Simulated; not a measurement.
# Ti2Ge2Tb2, a composed functional: a self-consistent calculation at fixed positions

Program: an electronic-structure code (development build), plane waves with its own PAW datasets. The cell matches entry 1526897 of the Crystallography Open Database, at 0.972 times its volume per atom.

## Input

Lengths are in Å, energies in eV and positions fractional. Keys for the starting density, mixing and convergence are left out.

```yaml
crystal:
  lattice:
    - [4.00030629, 0.0, 0.0]
    - [0.0, 4.00030629, 0.0]
    - [0.0, 0.0, 7.56185653]
  atoms:
    - { symbol: Ti, position: [0.75, 0.25, 0.0] }
    - { symbol: Ti, position: [0.25, 0.75, 0.0] }
    - { symbol: Ge, position: [0.25, 0.25, 0.247] }
    - { symbol: Ge, position: [0.75, 0.75, 0.753] }
    - { symbol: Tb, position: [0.25, 0.25, 0.656] }
    - { symbol: Tb, position: [0.75, 0.75, 0.344] }
kpoints:
  mp_grid: { grid: [5, 5, 3], shift: [0.5, 0.5, 0.5] }
magnetization:
  spin_polarized: false
scf:
  occupations: { method: fermi_dirac }
  lower_state_search: "off"
hamiltonian:
  pseudopotentials: { kind: paw }
  xc: { exchange: { b88: 0.25, rpw86: 0.75 }, correlation: pbe }
basis:
  ecutwfc: 420
```

## Result

- Free energy: -33668.2815 eV per cell, -5611.3803 eV per atom (its zero depends on the PAW datasets)
- Energy extrapolated to zero smearing: -33667.5031 eV per cell
- Valence electrons: 90
- k-points at the start of the run: 12
- Spin: not polarised

Electrons near each atom are the smooth valence density's integral over a sphere (radii in Å: Ti 1.40, Ge 1.40, Tb 1.40). The spheres may overlap, only waves up to 11 Å⁻¹ are summed, and the values aren't ionic charges.

| Atom | Electrons |
|---|---|
| Ti 1 | 10.97 |
| Ti 2 | 10.97 |
| Ge 3 | 13.22 |
| Ge 4 | 13.22 |
| Tb 5 | 16.94 |
| Tb 6 | 16.94 |

Long-wave Fourier components of the smooth valence density, as its integral over the cell times exp(-iG·r), in electrons:

| h k l | d, Å | Re | Im |
|---|---|---|---|
| 0 0 1 | 7.562 | 3.22 | 0.00 |
| 0 0 2 | 3.781 | -15.2 | 0.00 |
| 0 1 1 | 3.536 | 0.45 | 0.00 |
| 0 1 -1 | 3.536 | -0.45 | 0.00 |
| 1 0 1 | 3.536 | 0.45 | 0.00 |
| 1 0 -1 | 3.536 | -0.45 | 0.00 |
| 1 1 0 | 2.829 | -27.2 | 0.00 |
| 1 -1 0 | 2.829 | 27.2 | 0.00 |
| 0 1 2 | 2.748 | -20.6 | 0.00 |
| 0 1 -2 | 2.748 | 20.6 | 0.00 |
| 1 0 2 | 2.748 | -20.6 | 0.00 |
| 1 0 -2 | 2.748 | 20.6 | 0.00 |
| 1 1 1 | 2.649 | 24.4 | 0.00 |
| 1 1 -1 | 2.649 | 24.4 | 0.00 |

This state isn't known to be the ground state.
